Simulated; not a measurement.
# S8Sc4Mn2, r2SCAN: a self-consistent calculation at fixed positions

Program: an electronic-structure code (development build), plane waves with its own PAW datasets. The cell is strained, with displaced atoms. It was generated, and needn't be a real material. It carries a charge of -1 e.

## Input

Lengths are in Å, energies in eV and positions fractional. Keys for the starting density, mixing and convergence are left out.

```yaml
crystal:
  lattice:
    - [0.15228, 5.224478, 5.3916]
    - [5.428963, 0.096877, 5.447003]
    - [5.355439, 5.206357, 0.170401]
  atoms:
    - { symbol: S, position: [0.282419, 0.237398, 0.253084] }
    - { symbol: S, position: [0.268661, 0.748118, 0.736596] }
    - { symbol: S, position: [0.266033, 0.247381, 0.743375] }
    - { symbol: S, position: [0.756737, 0.27311, 0.73879] }
    - { symbol: S, position: [0.732286, 0.210282, 0.279405] }
    - { symbol: S, position: [0.724062, 0.756129, 0.745186] }
    - { symbol: S, position: [0.247394, 0.719186, 0.269011] }
    - { symbol: S, position: [0.731318, 0.741222, 0.259969] }
    - { symbol: Sc, position: [0.500168, 0.496194, 0.492042] }
    - { symbol: Sc, position: [0.034655, 0.480683, 0.488887] }
    - { symbol: Sc, position: [0.507216, 0.497387, 0.988279] }
    - { symbol: Sc, position: [0.503804, 0.989398, 0.527532] }
    - { symbol: Mn, position: [0.120232, 0.130146, 0.123661] }
    - { symbol: Mn, position: [0.874044, 0.861249, 0.881463] }
kpoints:
  mp_grid: { grid: [3, 3, 3], shift: [0.0, 0.5, 0.5] }
magnetization:
  spin_polarized: false
scf:
  occupations: { method: methfessel_paxton, width: 0.0108 }
  lower_state_search: "off"
hamiltonian:
  pseudopotentials: { kind: paw }
  xc: r2scan
total_charge: -1
basis:
  ecutwfc: 500
```

## Result

- Free energy: -23626.6490 eV per cell, -1687.6178 eV per atom (its zero depends on the PAW datasets)
- Energy extrapolated to zero smearing: -23626.6489 eV per cell
- Valence electrons: 123
- k-points at the start of the run: 14
- Spin: not polarised

Electrons near each atom are the smooth valence density's integral over a sphere (radii in Å: S 1.32, Sc 1.40, Mn 1.40). The spheres may overlap, only waves up to 11 Å⁻¹ are summed, and the values aren't ionic charges.

| Atom | Electrons |
|---|---|
| S 1 | 5.47 |
| S 2 | 5.49 |
| S 3 | 5.56 |
| S 4 | 5.46 |
| S 5 | 5.52 |
| S 6 | 5.56 |
| S 7 | 5.52 |
| S 8 | 5.48 |
| Sc 9 | 9.60 |
| Sc 10 | 9.62 |
| Sc 11 | 9.60 |
| Sc 12 | 9.89 |
| Mn 13 | 14.30 |
| Mn 14 | 14.31 |

Long-wave Fourier components of the smooth valence density, as the integral over the cell of the density times exp(-iG·r), in electrons:

| h k l | d, Å | Re | Im |
|---|---|---|---|
| 1 1 1 | 6.246 | 1.80 | -2.17 |
| 0 1 0 | 6.093 | -0.57 | -0.28 |
| 1 0 0 | 6.014 | -3.15 | -0.97 |
| 0 0 1 | 5.987 | -1.80 | 0.90 |
| 1 1 0 | 5.330 | -1.58 | 1.24 |
| 0 1 1 | 5.312 | -0.97 | 1.70 |
| 1 0 1 | 5.166 | 1.09 | -0.29 |
| 1 2 1 | 3.844 | -23.2 | -4.02 |
| 2 1 1 | 3.750 | -23.7 | -0.84 |
| 1 1 2 | 3.730 | -23.0 | 3.78 |
| 1 0 -1 | 3.686 | 23.5 | 3.92 |
| 1 -1 0 | 3.677 | 23.2 | 3.03 |
| 0 1 -1 | 3.670 | 23.0 | 0.56 |
| 2 2 1 | 3.265 | -24.2 | 0.38 |

This state isn't known to be the ground state. Spin polarisation was switched off, and a magnetic state may lie much lower.
